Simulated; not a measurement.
# Dy2Cu4Se8Ta2, a composed functional: a self-consistent calculation at fixed positions

Program: an electronic-structure code (development build), plane waves with its own PAW datasets. The cell is a known structure type with other elements put in, at an estimated volume. It was generated, and needn't be a real material.

## Input

Lengths are in Å, energies in eV and positions fractional. Keys for the starting density, mixing and convergence are left out.

```yaml
crystal:
  lattice:
    - [-7.52101, 0.0, 0.0]
    - [0.0, 0.0, 5.555849]
    - [0.0, 9.241262, 2.777925]
  atoms:
    - { symbol: Dy, position: [0.75, 0.4399, 0.635] }
    - { symbol: Dy, position: [0.25, 0.0749, 0.365] }
    - { symbol: Cu, position: [0.0, 0.5208, 0.0] }
    - { symbol: Cu, position: [0.5, 0.5208, 0.0] }
    - { symbol: Se, position: [0.75, 0.0394, 0.4266] }
    - { symbol: Se, position: [0.25, 0.466, 0.5734] }
    - { symbol: Ta, position: [0.75, 0.3901, 0.221] }
    - { symbol: Ta, position: [0.25, 0.6111, 0.779] }
    - { symbol: Se, position: [0.9928, 0.8562, 0.781] }
    - { symbol: Se, position: [0.0072, 0.6372, 0.219] }
    - { symbol: Se, position: [0.5072, 0.8562, 0.781] }
    - { symbol: Se, position: [0.4928, 0.6372, 0.219] }
    - { symbol: Cu, position: [0.75, 0.893, 0.2162] }
    - { symbol: Cu, position: [0.25, 0.1092, 0.7838] }
    - { symbol: Se, position: [0.75, 0.2499, 0.0074] }
    - { symbol: Se, position: [0.25, 0.2573, 0.9926] }
kpoints:
  mp_grid: { grid: [3, 4, 2], shift: [0.5, 0.0, 0.5] }
magnetization:
  spin_polarized: false
scf:
  occupations: { method: fermi_dirac }
  lower_state_search: standard
hamiltonian:
  pseudopotentials: { kind: paw }
  xc: { exchange: r2scan, correlation: pbe }
total_charge: -1
basis:
  ecutwfc: 500
```

## Result

- Free energy: -111450.9793 eV per cell, -6965.6862 eV per atom (its zero depends on the PAW datasets)
- Energy extrapolated to zero smearing: -111450.4628 eV per cell
- Valence electrons: 271
- k-points at the start of the run: 8
- Spin: not polarised

Electrons near each atom are the smooth valence density's integral over a sphere (radii in Å: Dy 1.40, Cu 1.40, Se 1.40, Ta 1.40). The spheres may overlap, only waves up to 11 Å⁻¹ are summed, and the values aren't ionic charges.

| Atom | Electrons |
|---|---|
| Dy 1 | 17.73 |
| Dy 2 | 17.74 |
| Cu 3 | 18.87 |
| Cu 4 | 18.87 |
| Se 5 | 15.30 |
| Se 6 | 15.30 |
| Ta 7 | 11.64 |
| Ta 8 | 11.64 |
| Se 9 | 15.33 |
| Se 10 | 15.33 |
| Se 11 | 15.33 |
| Se 12 | 15.33 |
| Cu 13 | 18.85 |
| Cu 14 | 18.85 |
| Se 15 | 15.37 |
| Se 16 | 15.37 |

Long-wave Fourier components of the smooth valence density, as its integral over the cell times exp(-iG·r), in electrons:

| h k l | d, Å | Re | Im |
|---|---|---|---|
| 0 0 1 | 9.241 | 39.2 | 0.00 |
| 1 0 1 | 5.833 | 41.0 | 0.00 |
| 1 0 -1 | 5.833 | -41.0 | 0.00 |
| 0 1 1 | 5.321 | -25.3 | -0.31 |
| 0 1 0 | 5.321 | -25.3 | -0.31 |
| 0 0 2 | 4.621 | -25.4 | 0.00 |
| 1 1 0 | 4.344 | -10.0 | -0.23 |
| 1 1 1 | 4.344 | 10.0 | 0.23 |
| 1 -1 0 | 4.344 | 10.0 | -0.23 |
| 1 -1 -1 | 4.344 | -10.0 | 0.23 |
| 0 1 2 | 4.126 | -36.8 | -0.56 |
| 0 1 -1 | 4.126 | -36.8 | -0.57 |
| 1 0 2 | 3.937 | 29.9 | 0.00 |
| 1 0 -2 | 3.937 | -29.9 | 0.00 |

This state isn't known to be the ground state.
